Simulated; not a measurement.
# B2Pb2Ca, r2SCAN: a self-consistent calculation at fixed positions

Program: an electronic-structure code (development build), plane waves with its own PAW datasets. The cell is a known structure type with other elements put in, at an estimated volume. It was generated, and needn't be a real material.

## Input

Lengths are in Å, energies in eV and positions fractional. Keys for the starting density, mixing and convergence are left out.

```yaml
crystal:
  lattice:
    - [2.208936, 3.825989, 0.0]
    - [-2.208936, 3.825989, 0.0]
    - [0.0, 0.0, 7.173203]
  atoms:
    - { symbol: B, position: [0.3333, 0.3334, 0.6299] }
    - { symbol: B, position: [0.6667, 0.6666, 0.3701] }
    - { symbol: Pb, position: [0.3333, 0.3334, 0.2422] }
    - { symbol: Pb, position: [0.6667, 0.6666, 0.7578] }
    - { symbol: Ca, position: [0.0, 0.0, 0.0] }
kpoints:
  mp_grid: { grid: [5, 5, 3], shift: [0.0, 0.0, 0.0] }
magnetization:
  spin_polarized: false
scf:
  occupations: { method: tetrahedron }
  lower_state_search: "off"
hamiltonian:
  pseudopotentials: { kind: paw }
  xc: r2scan
basis:
  ecutwfc: 500
```

## Result

- Free energy: -25971.2920 eV per cell, -5194.2584 eV per atom (its zero depends on the PAW datasets)
- Valence electrons: 44
- k-points at the start of the run: 24
- Spin: not polarised

Electrons near each atom are the smooth valence density's integral over a sphere (radii in Å: B 1.15, Pb 1.40, Ca 1.40). The spheres may overlap, only waves up to 11 Å⁻¹ are summed, and the values aren't ionic charges.

| Atom | Electrons |
|---|---|
| B 1 | 2.12 |
| B 2 | 2.12 |
| Pb 3 | 12.11 |
| Pb 4 | 12.11 |
| Ca 5 | 8.46 |

Long-wave Fourier components of the smooth valence density, as its integral over the cell times exp(-iG·r), in electrons:

| h k l | d, Å | Re | Im |
|---|---|---|---|
| 0 0 1 | 7.173 | 6.29 | 0.00 |
| 0 1 0 | 3.826 | -4.47 | 0.00 |
| 1 0 0 | 3.826 | -4.46 | 0.00 |
| 1 1 0 | 3.826 | -4.46 | 0.00 |
| 0 0 2 | 3.587 | -11.4 | 0.00 |
| 0 1 1 | 3.376 | -5.97 | 0.00 |
| 0 1 -1 | 3.376 | 19.2 | 0.00 |
| 1 0 1 | 3.376 | -5.97 | 0.00 |
| 1 0 -1 | 3.376 | 19.2 | 0.00 |
| 1 1 1 | 3.376 | 19.2 | 0.00 |
| 1 1 -1 | 3.376 | -5.97 | 0.00 |
| 0 1 2 | 2.617 | 8.66 | 0.00 |
| 0 1 -2 | 2.617 | 14.2 | 0.00 |
| 1 0 2 | 2.617 | 8.65 | 0.00 |

This state isn't known to be the ground state.
